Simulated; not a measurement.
# NdCo5, PBE: a self-consistent calculation at fixed positions

Program: an electronic-structure code (development build), plane waves with its own PAW datasets. The cell is strained, with displaced atoms. It was generated, and needn't be a real material.

## Input

Lengths are in Å, energies in eV and positions fractional. Keys for the starting density, mixing and convergence are left out.

```yaml
crystal:
  lattice:
    - [2.495156, 4.376272, -0.033524]
    - [-2.526506, 4.394372, -0.010414]
    - [-0.018254, -0.020038, 3.985866]
  atoms:
    - { symbol: Nd, position: [0.010694, 0.016316, 0.954537] }
    - { symbol: Co, position: [0.542288, 0.436506, 0.47137] }
    - { symbol: Co, position: [0.51382, 0.99336, 0.560568] }
    - { symbol: Co, position: [0.011723, 0.489311, 0.522045] }
    - { symbol: Co, position: [0.356492, 0.318825, 0.045108] }
    - { symbol: Co, position: [0.656625, 0.636295, 0.992908] }
kpoints:
  mp_grid: { grid: [4, 4, 5], shift: [0.5, 0.5, 0.5] }
magnetization:
  spin_polarized: false
scf:
  occupations: { method: fermi_dirac }
  lower_state_search: "off"
hamiltonian:
  pseudopotentials: { kind: paw }
  xc: pbe
basis:
  ecutwfc: 420
```

## Result

- Free energy: -32959.6193 eV per cell, -5493.2699 eV per atom (its zero depends on the PAW datasets)
- Energy extrapolated to zero smearing: -32959.2524 eV per cell
- Valence electrons: 99
- k-points at the start of the run: 40
- Spin: not polarised

Electrons near each atom are the smooth valence density's integral over a sphere (radii in Å: Nd 1.40, Co 1.39). The spheres may overlap, only waves up to 11 Å⁻¹ are summed, and the values aren't ionic charges.

| Atom | Electrons |
|---|---|
| Nd 1 | 11.59 |
| Co 2 | 16.99 |
| Co 3 | 16.82 |
| Co 4 | 16.77 |
| Co 5 | 16.95 |
| Co 6 | 16.81 |

Long-wave Fourier components of the smooth valence density, as its integral over the cell times exp(-iG·r), in electrons:

| h k l | d, Å | Re | Im |
|---|---|---|---|
| 1 1 0 | 4.385 | -15.9 | 0.03 |
| 0 1 0 | 4.371 | -19.7 | -9.28 |
| 1 0 0 | 4.344 | -21.8 | 4.11 |
| 0 0 1 | 3.986 | -4.91 | 3.87 |
| 1 1 -1 | 2.964 | 5.04 | 0.75 |
| 1 0 -1 | 2.956 | 5.62 | -5.67 |
| 0 1 1 | 2.950 | 0.59 | 10.9 |
| 0 1 -1 | 2.941 | 9.29 | -4.83 |
| 1 1 1 | 2.935 | 13.1 | -9.98 |
| 1 0 1 | 2.918 | -0.03 | 0.17 |
| 1 2 0 | 2.534 | 16.6 | -1.08 |
| 2 1 0 | 2.518 | 15.4 | 1.01 |
| 1 -1 0 | 2.511 | 13.6 | -7.86 |
| 2 2 0 | 2.192 | 19.1 | -2.63 |

This state isn't known to be the ground state.
